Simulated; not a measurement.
# Cs2Cd2Cl6, a composed functional: a self-consistent calculation at fixed positions

Program: an electronic-structure code (development build), plane waves with its own PAW datasets. The cell is a known structure type with other elements put in, then strained and with its atoms displaced. It was generated, and needn't be a real material.

## Input

Lengths are in Å, energies in eV and positions fractional. Keys for the starting density, mixing and convergence are left out.

```yaml
crystal:
  lattice:
    - [3.729403, 6.420229, 0.024841]
    - [-3.663632, 6.382256, 0.022089]
    - [0.002401, 0.023637, 7.020792]
  atoms:
    - { symbol: Cs, position: [0.352951, 0.356485, 0.638053] }
    - { symbol: Cs, position: [0.639918, 0.718512, 0.113989] }
    - { symbol: Cd, position: [0.022638, 0.990161, 0.356687] }
    - { symbol: Cd, position: [0.007506, 0.972477, 0.915596] }
    - { symbol: Cl, position: [0.341665, 0.778077, 0.584528] }
    - { symbol: Cl, position: [0.169991, 0.160951, 0.113409] }
    - { symbol: Cl, position: [0.783747, 0.399731, 0.616802] }
    - { symbol: Cl, position: [0.654331, 0.200065, 0.07243] }
    - { symbol: Cl, position: [0.83373, 0.842814, 0.641122] }
    - { symbol: Cl, position: [0.136022, 0.667113, 0.107333] }
kpoints:
  mp_grid: { grid: [3, 3, 3], shift: [0.0, 0.5, 0.0] }
magnetization:
  spin_polarized: false
scf:
  occupations: { method: cold, width: 0.0332 }
  lower_state_search: "off"
hamiltonian:
  pseudopotentials: { kind: paw }
  xc: { exchange: rpw86, correlation: none }
basis:
  ecutwfc: 420
```

## Result

- Free energy: -34227.9130 eV per cell, -3422.7913 eV per atom (its zero depends on the PAW datasets)
- Energy extrapolated to zero smearing: -34227.9130 eV per cell
- Valence electrons: 100
- k-points at the start of the run: 14
- Spin: not polarised

Electrons near each atom are the smooth valence density's integral over a sphere (radii in Å: Cs 1.40, Cd 1.40, Cl 1.28). The spheres may overlap, only waves up to 11 Å⁻¹ are summed, and the values aren't ionic charges.

| Atom | Electrons |
|---|---|
| Cs 1 | 6.64 |
| Cs 2 | 6.63 |
| Cd 3 | 18.45 |
| Cd 4 | 18.62 |
| Cl 5 | 6.17 |
| Cl 6 | 6.17 |
| Cl 7 | 6.12 |
| Cl 8 | 6.17 |
| Cl 9 | 6.14 |
| Cl 10 | 6.23 |

Long-wave Fourier components of the smooth valence density, as its integral over the cell times exp(-iG·r), in electrons:

| h k l | d, Å | Re | Im |
|---|---|---|---|
| 0 0 1 | 7.021 | 6.23 | -2.69 |
| 1 0 0 | 6.431 | 31.7 | -2.18 |
| 1 1 0 | 6.401 | 36.6 | 3.01 |
| 0 1 0 | 6.374 | 31.5 | 7.22 |
| 1 0 1 | 4.752 | 1.65 | -4.72 |
| 1 1 1 | 4.747 | -4.50 | 1.38 |
| 1 0 -1 | 4.732 | 9.38 | 6.93 |
| 0 1 1 | 4.726 | 7.20 | -8.47 |
| 1 1 -1 | 4.714 | 6.60 | 6.72 |
| 0 1 -1 | 4.712 | 7.50 | 6.85 |
| 2 1 0 | 3.712 | 28.5 | -1.66 |
| 1 -1 0 | 3.696 | 29.8 | -7.74 |
| 1 2 0 | 3.679 | 27.4 | 3.46 |
| 0 0 2 | 3.510 | 9.61 | -4.75 |

This state isn't known to be the ground state.
